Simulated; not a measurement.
# SrInIr4, HSE06: a self-consistent calculation at fixed positions

Program: an electronic-structure code (development build), plane waves with its own PAW datasets. The cell is a known structure type with other elements put in, at an estimated volume. It was generated, and needn't be a real material.

## Input

Lengths are in Å, energies in eV and positions fractional. Keys for the starting density, mixing and convergence are left out.

```yaml
crystal:
  lattice:
    - [0.0, 3.794365, 3.794365]
    - [3.794365, 0.0, 3.794365]
    - [3.794365, 3.794365, 0.0]
  atoms:
    - { symbol: Sr, position: [0.75, 0.75, 0.75] }
    - { symbol: In, position: [0.0, 0.0, 0.0] }
    - { symbol: Ir, position: [0.37437, 0.37437, 0.37437] }
    - { symbol: Ir, position: [0.87689, 0.37437, 0.37437] }
    - { symbol: Ir, position: [0.37437, 0.37437, 0.87689] }
    - { symbol: Ir, position: [0.37437, 0.87689, 0.37437] }
kpoints:
  mp_grid: { grid: [3, 3, 3], shift: [0, 0, 0] }
magnetization:
  spin_polarized: false
scf:
  occupations: { method: fermi_dirac }
hamiltonian:
  pseudopotentials: { kind: paw }
  xc: hse06
basis:
  ecutwfc: 420
```

## Result

The hybrid ran on the mesh above. Its free energy and density were then corrected to a 4×4×4 mesh, by adding the change that a PBE run showed between the two meshes.

- Free energy: -56896.3656 eV per cell, -9482.7276 eV per atom (its zero depends on the PAW datasets)
- Valence electrons: 91
- k-points at the start of the run: 4
- Spin: not polarised

Electrons near each atom are the smooth valence density's integral over a sphere (radii in Å: Sr 1.40, In 1.40, Ir 1.40). The spheres may overlap, only waves up to 11 Å⁻¹ are summed, and the values aren't ionic charges.

| Atom | Electrons |
|---|---|
| Sr 1 | 8.26 |
| In 2 | 11.29 |
| Ir 3 | 16.06 |
| Ir 4 | 16.06 |
| Ir 5 | 16.06 |
| Ir 6 | 16.06 |

Long-wave Fourier components of the smooth valence density, as its integral over the cell times exp(-iG·r), in electrons:

| h k l | d, Å | Re | Im |
|---|---|---|---|
| 0 1 0 | 4.381 | -8.57 | -12.0 |
| 1 0 0 | 4.381 | -8.57 | -12.0 |
| 0 0 1 | 4.381 | -8.57 | -12.0 |
| 1 1 1 | 4.381 | -8.57 | 12.0 |
| 1 1 0 | 3.794 | 2.60 | 0.00 |
| 0 1 1 | 3.794 | 2.60 | 0.00 |
| 1 0 1 | 3.794 | 2.60 | 0.00 |
| 1 2 1 | 2.683 | 10.6 | 0.00 |
| 2 1 1 | 2.683 | 10.6 | 0.00 |
| 0 1 -1 | 2.683 | 10.6 | 0.00 |
| 1 0 -1 | 2.683 | 10.6 | 0.00 |
| 1 -1 0 | 2.683 | 10.6 | 0.00 |
| 1 1 2 | 2.683 | 10.6 | 0.00 |
| 1 2 0 | 2.288 | 15.8 | -13.1 |

This state isn't known to be the ground state.
